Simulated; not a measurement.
# S4Nb2Sn2, r2SCAN: a self-consistent calculation at fixed positions

Program: an electronic-structure code (development build), plane waves with its own PAW datasets. The cell is strained, with displaced atoms. It was generated, and needn't be a real material.

## Input

Lengths are in Å, energies in eV and positions fractional. Keys for the starting density, mixing and convergence are left out.

```yaml
crystal:
  lattice:
    - [3.345976, -0.015452, 0.015879]
    - [-1.68637, 2.943621, 0.008238]
    - [0.082978, 0.097618, 17.610989]
  atoms:
    - { symbol: S, position: [0.111571, 0.076293, 0.161367] }
    - { symbol: S, position: [0.074304, 0.01837, 0.663489] }
    - { symbol: S, position: [0.009034, 0.978709, 0.342899] }
    - { symbol: S, position: [0.994499, 0.987412, 0.852195] }
    - { symbol: Nb, position: [0.303076, 0.600882, 0.249463] }
    - { symbol: Nb, position: [0.687868, 0.307599, 0.747047] }
    - { symbol: Sn, position: [0.987009, 0.964986, 0.001022] }
    - { symbol: Sn, position: [0.948125, 0.961376, 0.495021] }
kpoints:
  mp_grid: { grid: [6, 6, 1], shift: [0.0, 0.0, 0.0] }
magnetization:
  spin_polarized: false
scf:
  occupations: { method: fermi_dirac, width: 0.0259 }
  lower_state_search: "off"
hamiltonian:
  pseudopotentials: { kind: paw }
  xc: r2scan
basis:
  ecutwfc: 500
```

## Result

- Free energy: -24834.1456 eV per cell, -3104.2682 eV per atom (its zero depends on the PAW datasets)
- Energy extrapolated to zero smearing: -24834.1420 eV per cell
- Valence electrons: 78
- k-points at the start of the run: 20
- Spin: not polarised

Electrons near each atom are the smooth valence density's integral over a sphere (radii in Å: S 1.32, Nb 1.40, Sn 1.40). The spheres may overlap, only waves up to 11 Å⁻¹ are summed, and the values aren't ionic charges.

| Atom | Electrons |
|---|---|
| S 1 | 5.58 |
| S 2 | 5.57 |
| S 3 | 5.47 |
| S 4 | 5.35 |
| Nb 5 | 11.47 |
| Nb 6 | 11.33 |
| Sn 7 | 12.07 |
| Sn 8 | 12.05 |

Long-wave Fourier components of the smooth valence density, as the integral over the cell of the density times exp(-iG·r), in electrons:

| h k l | d, Å | Re | Im |
|---|---|---|---|
| 0 0 1 | 17.610 | 0.16 | -0.67 |
| 0 0 2 | 8.805 | -6.59 | 0.65 |
| 0 0 3 | 5.870 | 0.77 | -0.67 |
| 0 0 4 | 4.402 | 28.2 | 3.26 |
| 0 0 5 | 3.522 | -1.69 | -1.81 |
| 0 1 0 | 2.936 | 17.5 | 0.40 |
| 0 0 6 | 2.935 | 12.3 | -1.57 |
| 1 -1 0 | 2.919 | 18.7 | -0.62 |
| 0 1 1 | 2.901 | 9.37 | 2.22 |
| 1 0 0 | 2.895 | 19.6 | 0.20 |
| 0 1 -1 | 2.890 | -9.20 | -3.33 |
| 1 -1 1 | 2.881 | 10.8 | -4.47 |
| 1 -1 -1 | 2.878 | -10.2 | 1.94 |
| 1 0 1 | 2.863 | -12.0 | -2.55 |

This state isn't known to be the ground state.
